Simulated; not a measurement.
# VO3Ca, PBE: a self-consistent calculation at fixed positions

Program: an electronic-structure code (development build), plane waves with its own PAW datasets. The cell is a known structure type with other elements put in, at an estimated volume. It was generated, and needn't be a real material.

## Input

Lengths are in Å, energies in eV and positions fractional. Keys for the starting density, mixing and convergence are left out.

```yaml
crystal:
  lattice:
    - [3.99319739, 0.0, 0.0]
    - [0.0, 3.99319739, 0.0]
    - [0.0, 0.0, 3.99319739]
  atoms:
    - { symbol: V, position: [0.0, 0.0, 0.0], spin: 1.0 }
    - { symbol: O, position: [0.5, 0.0, 0.0] }
    - { symbol: O, position: [0.0, 0.5, 0.0] }
    - { symbol: O, position: [0.0, 0.0, 0.5] }
    - { symbol: Ca, position: [0.5, 0.5, 0.5] }
kpoints:
  mp_grid: { grid: [5, 5, 5], shift: [0.0, 0.0, 0.0] }
magnetization:
  spin_polarized: true
scf:
  occupations: { method: fermi_dirac }
hamiltonian:
  pseudopotentials: { kind: paw }
  xc: pbe
basis:
  ecutwfc: 420
```

## Result

- Free energy: -6437.1087 eV per cell, -1287.4217 eV per atom (its zero depends on the PAW datasets)
- Energy extrapolated to zero smearing: -6437.0817 eV per cell
- Valence electrons: 41
- k-points at the start of the run: 10
- Spin: collinear
- Total spin moment of the cell: about 0.8 μB

Electrons near each atom are the smooth valence density's integral over a sphere (radii in Å: V 1.40, O 0.95, Ca 1.40). The spheres may overlap, only waves up to 11 Å⁻¹ are summed, and the values aren't ionic charges. The spin moments are the program's own, from other spheres that don't overlap.

| Atom | Electrons | Spin moment, μB |
|---|---|---|
| V 1 | 12.80 | 0.69 |
| O 2 | 5.64 | -0.01 |
| O 3 | 5.64 | -0.01 |
| O 4 | 5.64 | -0.01 |
| Ca 5 | 8.26 | 0.00 |

Long-wave Fourier components of the smooth valence density, as the integral over the cell of the density times exp(-iG·r), in electrons:

| h k l | d, Å | Re | Im |
|---|---|---|---|
| 0 0 1 | 3.993 | 8.04 | 0.00 |
| 0 1 0 | 3.993 | 8.04 | 0.00 |
| 1 0 0 | 3.993 | 8.04 | 0.00 |
| 0 1 1 | 2.824 | 8.77 | 0.00 |
| 0 1 -1 | 2.824 | 8.77 | 0.00 |
| 1 0 1 | 2.824 | 8.77 | 0.00 |
| 1 0 -1 | 2.824 | 8.77 | 0.00 |
| 1 1 0 | 2.824 | 8.77 | 0.00 |
| 1 -1 0 | 2.824 | 8.77 | 0.00 |
| 1 1 1 | 2.305 | -8.52 | 0.00 |
| 1 1 -1 | 2.305 | -8.52 | 0.00 |
| 1 -1 1 | 2.305 | -8.52 | 0.00 |
| 1 -1 -1 | 2.305 | -8.52 | 0.00 |
| 0 0 2 | 1.997 | 18.2 | 0.00 |

This state isn't known to be the ground state.
